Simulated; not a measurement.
# Ba2Pd2Ca2H6, PBE: a self-consistent calculation at fixed positions

Program: an electronic-structure code (development build), plane waves with its own PAW datasets. The cell is a known structure type with other elements put in, then strained and with its atoms displaced. It was generated, and needn't be a real material.

## Input

Lengths are in Å, energies in eV and positions fractional. Keys for the starting density, mixing and convergence are left out.

```yaml
crystal:
  lattice:
    - [3.334421, 5.492703, 0.060888]
    - [-3.018714, 5.31043, 0.050678]
    - [0.010232, 0.064551, 6.461285]
  atoms:
    - { symbol: Ba, position: [0.659174, 0.698824, 0.254296] }
    - { symbol: Ba, position: [0.327915, 0.384144, 0.763628] }
    - { symbol: Pd, position: [0.345288, 0.315252, 0.2307] }
    - { symbol: Pd, position: [0.694026, 0.657274, 0.762264] }
    - { symbol: Ca, position: [0.003696, 0.984277, 0.007184] }
    - { symbol: Ca, position: [0.032848, 0.958116, 0.502277] }
    - { symbol: H, position: [0.136537, 0.166171, 0.268208] }
    - { symbol: H, position: [0.865695, 0.317048, 0.733559] }
    - { symbol: H, position: [0.70729, 0.124387, 0.248551] }
    - { symbol: H, position: [0.841682, 0.838931, 0.797595] }
    - { symbol: H, position: [0.146599, 0.68135, 0.269915] }
    - { symbol: H, position: [0.306815, 0.836063, 0.734562] }
kpoints:
  mp_grid: { grid: [3, 4, 3], shift: [0.5, 0.0, 0.0] }
magnetization:
  spin_polarized: false
scf:
  occupations: { method: fermi_dirac, width: 0.0198 }
  lower_state_search: "off"
hamiltonian:
  pseudopotentials: { kind: paw }
  xc: pbe
basis:
  ecutwfc: 420
```

## Result

- Free energy: -29577.5253 eV per cell, -2464.7938 eV per atom (its zero depends on the PAW datasets)
- Energy extrapolated to zero smearing: -29577.5210 eV per cell
- Valence electrons: 82
- k-points at the start of the run: 19
- Spin: not polarised

Electrons near each atom are the smooth valence density's integral over a sphere (radii in Å: Ba 1.40, Pd 1.40, Ca 1.40, H 0.66). The spheres may overlap, only waves up to 11 Å⁻¹ are summed, and the values aren't ionic charges.

| Atom | Electrons |
|---|---|
| Ba 1 | 7.35 |
| Ba 2 | 7.37 |
| Pd 3 | 17.18 |
| Pd 4 | 17.23 |
| Ca 5 | 8.51 |
| Ca 6 | 8.54 |
| H 7 | 0.62 |
| H 8 | 0.63 |
| H 9 | 0.62 |
| H 10 | 0.65 |
| H 11 | 0.64 |
| H 12 | 0.63 |

Long-wave Fourier components of the smooth valence density, as its integral over the cell times exp(-iG·r), in electrons:

| h k l | d, Å | Re | Im |
|---|---|---|---|
| 0 0 1 | 6.460 | 3.58 | -0.25 |
| 1 0 0 | 5.613 | -3.72 | -0.29 |
| 1 1 0 | 5.394 | -6.51 | 3.07 |
| 0 1 0 | 5.336 | -5.11 | 3.61 |
| 1 0 1 | 4.264 | -18.2 | 3.91 |
| 1 0 -1 | 4.211 | 15.3 | -2.39 |
| 1 1 1 | 4.182 | 13.6 | 2.71 |
| 0 1 1 | 4.130 | -18.7 | -6.92 |
| 1 1 -1 | 4.100 | -17.2 | 0.70 |
| 0 1 -1 | 4.098 | 16.1 | 2.82 |
| 0 0 2 | 3.230 | -24.5 | -0.46 |
| 2 1 0 | 3.209 | 42.0 | -6.22 |
| 1 -1 0 | 3.172 | 40.7 | -5.87 |
| 1 2 0 | 3.054 | 39.3 | 1.07 |

This state isn't known to be the ground state.
